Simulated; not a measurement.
# Ba3Bi3Na3, r2SCAN: a self-consistent calculation at fixed positions

Program: an electronic-structure code (development build), plane waves with its own PAW datasets. The cell is strained, with displaced atoms. It was generated, and needn't be a real material.

## Input

Lengths are in Å, energies in eV and positions fractional. Keys for the starting density, mixing and convergence are left out.

```yaml
crystal:
  lattice:
    - [4.719933, 7.299413, -0.059648]
    - [-4.531644, 7.190704, 0.226987]
    - [-0.169859, 0.057253, 5.355918]
  atoms:
    - { symbol: Ba, position: [0.398889, 0.592459, 0.990865] }
    - { symbol: Ba, position: [0.579396, 0.986419, 0.008787] }
    - { symbol: Ba, position: [0.001766, 0.416937, 0.975662] }
    - { symbol: Bi, position: [0.004639, 0.994009, 0.983406] }
    - { symbol: Na, position: [0.242304, 0.981996, 0.496369] }
    - { symbol: Na, position: [0.000693, 0.749312, 0.492135] }
    - { symbol: Na, position: [0.74663, 0.250994, 0.537375] }
    - { symbol: Bi, position: [0.661651, 0.65742, 0.509995] }
    - { symbol: Bi, position: [0.340375, 0.327847, 0.502332] }
kpoints:
  mp_grid: { grid: [3, 3, 4], shift: [0.0, 0.0, 0.5] }
magnetization:
  spin_polarized: false
scf:
  occupations: { method: fermi_dirac, width: 0.0207 }
  lower_state_search: "off"
hamiltonian:
  pseudopotentials: { kind: paw }
  xc: r2scan
basis:
  ecutwfc: 500
```

## Result

- Free energy: -59600.6561 eV per cell, -6622.2951 eV per atom (its zero depends on the PAW datasets)
- Energy extrapolated to zero smearing: -59600.6561 eV per cell
- Valence electrons: 102
- k-points at the start of the run: 18
- Spin: not polarised

Electrons near each atom are the smooth valence density's integral over a sphere (radii in Å: Ba 1.40, Bi 1.40, Na 1.40). The spheres may overlap, only waves up to 11 Å⁻¹ are summed, and the values aren't ionic charges.

| Atom | Electrons |
|---|---|
| Ba 1 | 7.33 |
| Ba 2 | 7.31 |
| Ba 3 | 7.31 |
| Bi 4 | 12.93 |
| Na 5 | 8.23 |
| Na 6 | 8.23 |
| Na 7 | 8.23 |
| Bi 8 | 12.96 |
| Bi 9 | 12.94 |

Long-wave Fourier components of the smooth valence density, as the integral over the cell of the density times exp(-iG·r), in electrons:

| h k l | d, Å | Re | Im |
|---|---|---|---|
| 1 0 0 | 7.880 | 2.13 | -1.39 |
| 0 1 0 | 7.698 | 2.21 | 1.92 |
| 1 1 0 | 7.242 | 4.56 | -0.40 |
| 0 0 1 | 5.347 | -15.9 | 4.54 |
| 1 -1 0 | 4.618 | 18.1 | -5.55 |
| 0 1 1 | 4.532 | 13.1 | -0.11 |
| 1 0 -1 | 4.511 | 13.3 | -2.07 |
| 1 1 1 | 4.351 | 9.24 | 2.48 |
| 1 0 1 | 4.342 | 8.95 | 0.28 |
| 2 1 0 | 4.325 | 19.4 | 3.28 |
| 0 1 -1 | 4.264 | 8.63 | 1.45 |
| 1 1 -1 | 4.254 | 6.72 | -2.21 |
| 1 2 0 | 4.234 | 19.7 | -3.10 |
| 2 0 0 | 3.940 | 3.33 | -1.08 |

This state isn't known to be the ground state.
